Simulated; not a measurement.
# Mg4La2, a composed functional: a self-consistent calculation at fixed positions

Program: an electronic-structure code (development build), plane waves with its own PAW datasets. The cell is a known structure type with other elements put in, then strained and with its atoms displaced. It was generated, and needn't be a real material.

## Input

Lengths are in Å, energies in eV and positions fractional. Keys for the starting density, mixing and convergence are left out.

```yaml
crystal:
  lattice:
    - [0.031107, 4.411316, 4.292471]
    - [4.450633, -0.024873, 4.34845]
    - [4.566957, 4.58362, -0.141197]
  atoms:
    - { symbol: Mg, position: [0.681861, 0.643137, 0.565091] }
    - { symbol: Mg, position: [0.108362, 0.608752, 0.61692] }
    - { symbol: Mg, position: [0.630142, 0.628862, 0.124787] }
    - { symbol: Mg, position: [0.646818, 0.1304, 0.604994] }
    - { symbol: La, position: [0.988112, 0.018319, 0.003552] }
    - { symbol: La, position: [0.268515, 0.228312, 0.23658] }
kpoints:
  mp_grid: { grid: [2, 2, 2], shift: [0, 0, 0] }
magnetization:
  spin_polarized: false
scf:
  occupations: { method: gaussian, width: 0.2974 }
hamiltonian:
  pseudopotentials: { kind: paw }
  xc: { exchange: pbesol, correlation: pbesol, exx: { coeff: 0.331 } }
basis:
  ecutwfc: 420
```

## Result

The hybrid ran on the mesh above. Its free energy and density were then corrected to a 4×4×4 mesh, by adding the change that a PBEsol run showed between the two meshes.

- Free energy: -20066.4241 eV per cell, -3344.4040 eV per atom (its zero depends on the PAW datasets)
- Valence electrons: 62
- k-points at the start of the run: 8
- Spin: not polarised

Electrons near each atom are the smooth valence density's integral over a sphere (radii in Å: Mg 1.40, La 1.40). The spheres may overlap, only waves up to 11 Å⁻¹ are summed, and the values aren't ionic charges.

| Atom | Electrons |
|---|---|
| Mg 1 | 8.92 |
| Mg 2 | 8.90 |
| Mg 3 | 8.89 |
| Mg 4 | 8.88 |
| La 5 | 8.10 |
| La 6 | 8.09 |

Long-wave Fourier components of the smooth valence density, as its integral over the cell times exp(-iG·r), in electrons:

| h k l | d, Å | Re | Im |
|---|---|---|---|
| 0 0 1 | 5.319 | -7.00 | 0.76 |
| 0 1 0 | 5.140 | -3.81 | 4.01 |
| 1 1 1 | 5.098 | -3.95 | -6.71 |
| 1 0 0 | 5.054 | -1.53 | 8.91 |
| 1 0 1 | 4.505 | -0.96 | 0.48 |
| 0 1 1 | 4.491 | 2.99 | -2.00 |
| 1 1 0 | 4.387 | -4.55 | 0.23 |
| 1 1 2 | 3.233 | 8.51 | 1.61 |
| 0 1 -1 | 3.214 | 7.77 | -1.86 |
| 1 0 -1 | 3.167 | 6.19 | -7.32 |
| 1 -1 0 | 3.131 | 7.84 | -1.29 |
| 1 2 1 | 3.110 | 7.66 | 4.26 |
| 2 1 1 | 3.076 | 9.07 | -1.32 |
| 1 0 2 | 2.772 | 11.3 | 14.1 |

This state isn't known to be the ground state.
